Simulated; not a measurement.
# CaMg2Bi2, PBE: a self-consistent calculation at fixed positions

Program: an electronic-structure code (development build), plane waves with its own PAW datasets. The cell is a crystal's, with a point defect. It was generated, and needn't be a real material.

## Input

Lengths are in Å, energies in eV and positions fractional. Keys for the starting density, mixing and convergence are left out.

```yaml
crystal:
  lattice:
    - [2.396342, 3.937117, 0.031341]
    - [-2.344801, 3.90736, -0.013057]
    - [0.072088, 0.01714, 7.673269]
  atoms:
    - { symbol: Ca, position: [0.260155, 0.426845, 0.639911] }
    - { symbol: Mg, position: [0.792286, 0.618497, 0.396772] }
    - { symbol: Bi, position: [0.342635, 0.431071, 0.247056] }
    - { symbol: Bi, position: [0.63459, 0.681421, 0.752254] }
    - { symbol: Mg, position: [0.04014, 0.980949, 0.994204] }
kpoints:
  mp_grid: { grid: [5, 5, 3], shift: [0.0, 0.0, 0.5] }
magnetization:
  spin_polarized: false
scf:
  occupations: { method: fermi_dirac }
  lower_state_search: "off"
hamiltonian:
  pseudopotentials: { kind: paw }
  xc: pbe
basis:
  ecutwfc: 420
```

## Result

- Free energy: -30457.1350 eV per cell, -6091.4270 eV per atom (its zero depends on the PAW datasets)
- Energy extrapolated to zero smearing: -30457.1264 eV per cell
- Valence electrons: 60
- k-points at the start of the run: 38
- Spin: not polarised

Electrons near each atom are the smooth valence density's integral over a sphere (radii in Å: Ca 1.40, Mg 1.40, Bi 1.40). The spheres may overlap, only waves up to 11 Å⁻¹ are summed, and the values aren't ionic charges.

| Atom | Electrons |
|---|---|
| Ca 1 | 8.80 |
| Mg 2 | 9.12 |
| Bi 3 | 13.07 |
| Bi 4 | 13.19 |
| Mg 5 | 8.67 |

Long-wave Fourier components of the smooth valence density, as its integral over the cell times exp(-iG·r), in electrons:

| h k l | d, Å | Re | Im |
|---|---|---|---|
| 0 0 1 | 7.672 | -3.39 | 1.58 |
| 1 0 0 | 4.080 | -3.31 | -2.20 |
| 0 1 0 | 4.034 | -18.0 | 8.40 |
| 1 1 0 | 3.922 | -4.12 | 1.86 |
| 0 0 2 | 3.836 | -11.4 | 1.40 |
| 1 0 1 | 3.630 | 0.12 | -6.05 |
| 0 1 -1 | 3.591 | 22.8 | -5.14 |
| 1 0 -1 | 3.575 | 11.3 | -1.38 |
| 0 1 1 | 3.551 | 8.18 | 2.51 |
| 1 1 1 | 3.498 | 24.7 | -4.28 |
| 1 1 -1 | 3.486 | 3.32 | 1.38 |
| 1 0 2 | 2.821 | 4.22 | 4.32 |
| 0 1 -2 | 2.799 | 22.9 | -1.52 |
| 1 0 -2 | 2.769 | 27.4 | -0.95 |

This state isn't known to be the ground state.
